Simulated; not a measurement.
# CoO3Ca2, PBE: a self-consistent calculation at fixed positions

Program: an electronic-structure code (development build), plane waves with its own PAW datasets. The cell is strained, with displaced atoms. It was generated, and needn't be a real material.

## Input

Lengths are in Å, energies in eV and positions fractional. Keys for the starting density, mixing and convergence are left out.

```yaml
crystal:
  lattice:
    - [2.421373, 2.335269, -0.063154]
    - [2.314664, -2.222106, -0.131304]
    - [1.936108, -0.124546, -11.197893]
  atoms:
    - { symbol: Co, position: [0.70766, 0.707301, 0.497778] }
    - { symbol: O, position: [0.183205, 0.176242, 0.498827] }
    - { symbol: O, position: [0.831458, 0.846068, 0.321824] }
    - { symbol: Ca, position: [0.338531, 0.312386, 0.274975] }
    - { symbol: Ca, position: [0.183197, 0.187354, 0.716336] }
    - { symbol: O, position: [0.712113, 0.727259, 0.659959] }
kpoints:
  mp_grid: { grid: [5, 6, 2], shift: [0.5, 0.0, 0.5] }
magnetization:
  spin_polarized: false
scf:
  occupations: { method: fermi_dirac }
  lower_state_search: "off"
hamiltonian:
  pseudopotentials: { kind: paw }
  xc: pbe
total_charge: -1
basis:
  ecutwfc: 420
```

## Result

- Free energy: -10458.4842 eV per cell, -1743.0807 eV per atom (its zero depends on the PAW datasets)
- Energy extrapolated to zero smearing: -10458.4146 eV per cell
- Valence electrons: 56
- k-points at the start of the run: 30
- Spin: not polarised

Electrons near each atom are the smooth valence density's integral over a sphere (radii in Å: Co 1.39, O 0.95, Ca 1.40). The spheres may overlap, only waves up to 11 Å⁻¹ are summed, and the values aren't ionic charges.

| Atom | Electrons |
|---|---|
| Co 1 | 16.80 |
| O 2 | 5.53 |
| O 3 | 5.70 |
| Ca 4 | 8.65 |
| Ca 5 | 8.63 |
| O 6 | 5.70 |

Long-wave Fourier components of the smooth valence density, as its integral over the cell times exp(-iG·r), in electrons:

| h k l | d, Å | Re | Im |
|---|---|---|---|
| 0 0 1 | 11.105 | -31.7 | -0.70 |
| 0 0 2 | 5.552 | 0.18 | -0.96 |
| 0 0 3 | 3.702 | -1.53 | 1.66 |
| 1 0 0 | 3.334 | -1.03 | 6.50 |
| 1 0 1 | 3.313 | 1.38 | -8.13 |
| 0 1 1 | 3.186 | 0.04 | -8.95 |
| 0 1 0 | 3.164 | 0.66 | 5.88 |
| 1 0 -1 | 3.086 | 0.77 | -12.6 |
| 1 0 2 | 3.036 | -1.68 | 13.7 |
| 0 1 2 | 2.971 | -2.22 | 14.4 |
| 0 1 -1 | 2.917 | 0.78 | -11.3 |
| 0 0 4 | 2.776 | 20.5 | 0.81 |
| 1 0 -2 | 2.708 | -1.61 | 11.3 |
| 1 0 3 | 2.653 | 1.68 | -8.40 |

This state isn't known to be the ground state.
